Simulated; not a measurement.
# Cu4CdYb, PBE: a self-consistent calculation at fixed positions

Program: an electronic-structure code (development build), plane waves with its own PAW datasets. The cell matches entry 7222719 of the Crystallography Open Database, at 1.022 times its volume per atom.

## Input

Lengths are in Å, energies in eV and positions fractional. Keys for the starting density, mixing and convergence are left out.

```yaml
crystal:
  lattice:
    - [0.0, 3.59199381, 3.59199381]
    - [3.59199381, 0.0, 3.59199381]
    - [3.59199381, 3.59199381, 0.0]
  atoms:
    - { symbol: Cu, position: [0.37413, 0.37413, 0.37413] }
    - { symbol: Cu, position: [0.87761, 0.37413, 0.37413] }
    - { symbol: Cu, position: [0.37413, 0.37413, 0.87761] }
    - { symbol: Cu, position: [0.37413, 0.87761, 0.37413] }
    - { symbol: Cd, position: [0.0, 0.0, 0.0] }
    - { symbol: Yb, position: [0.75, 0.75, 0.75] }
kpoints:
  mp_grid: { grid: [4, 4, 4], shift: [0.0, 0.0, 0.0] }
magnetization:
  spin_polarized: true
scf:
  occupations: { method: fermi_dirac }
hamiltonian:
  pseudopotentials: { kind: paw }
  xc: pbe
basis:
  ecutwfc: 420
```

## Result

- Free energy: -48551.1919 eV per cell, -8091.8653 eV per atom (its zero depends on the PAW datasets)
- Energy extrapolated to zero smearing: -48551.0638 eV per cell
- Valence electrons: 120
- k-points at the start of the run: 8
- Spin: collinear, with every site's spin moment under 0.01 μB

Electrons near each atom are the smooth valence density's integral over a sphere (radii in Å: Cu 1.40, Cd 1.40, Yb 1.40). The spheres may overlap, only waves up to 11 Å⁻¹ are summed, and the values aren't ionic charges.

| Atom | Electrons |
|---|---|
| Cu 1 | 18.68 |
| Cu 2 | 18.68 |
| Cu 3 | 18.68 |
| Cu 4 | 18.68 |
| Cd 5 | 18.80 |
| Yb 6 | 22.09 |

Long-wave Fourier components of the smooth valence density, as its integral over the cell times exp(-iG·r), in electrons:

| h k l | d, Å | Re | Im |
|---|---|---|---|
| 0 0 1 | 4.148 | -6.79 | -4.33 |
| 0 1 0 | 4.148 | -6.79 | -4.33 |
| 1 0 0 | 4.148 | -6.79 | -4.33 |
| 1 1 1 | 4.148 | -6.79 | 4.33 |
| 0 1 1 | 3.592 | -3.75 | 0.00 |
| 1 0 1 | 3.592 | -3.75 | 0.00 |
| 1 1 0 | 3.592 | -3.75 | 0.00 |
| 0 1 -1 | 2.540 | 26.5 | 0.00 |
| 1 0 -1 | 2.540 | 26.5 | 0.00 |
| 1 1 2 | 2.540 | 26.5 | 0.00 |
| 1 -1 0 | 2.540 | 26.5 | 0.00 |
| 1 2 1 | 2.540 | 26.5 | 0.00 |
| 2 1 1 | 2.540 | 26.5 | 0.00 |
| 0 1 2 | 2.166 | 27.2 | -29.8 |

This state isn't known to be the ground state.
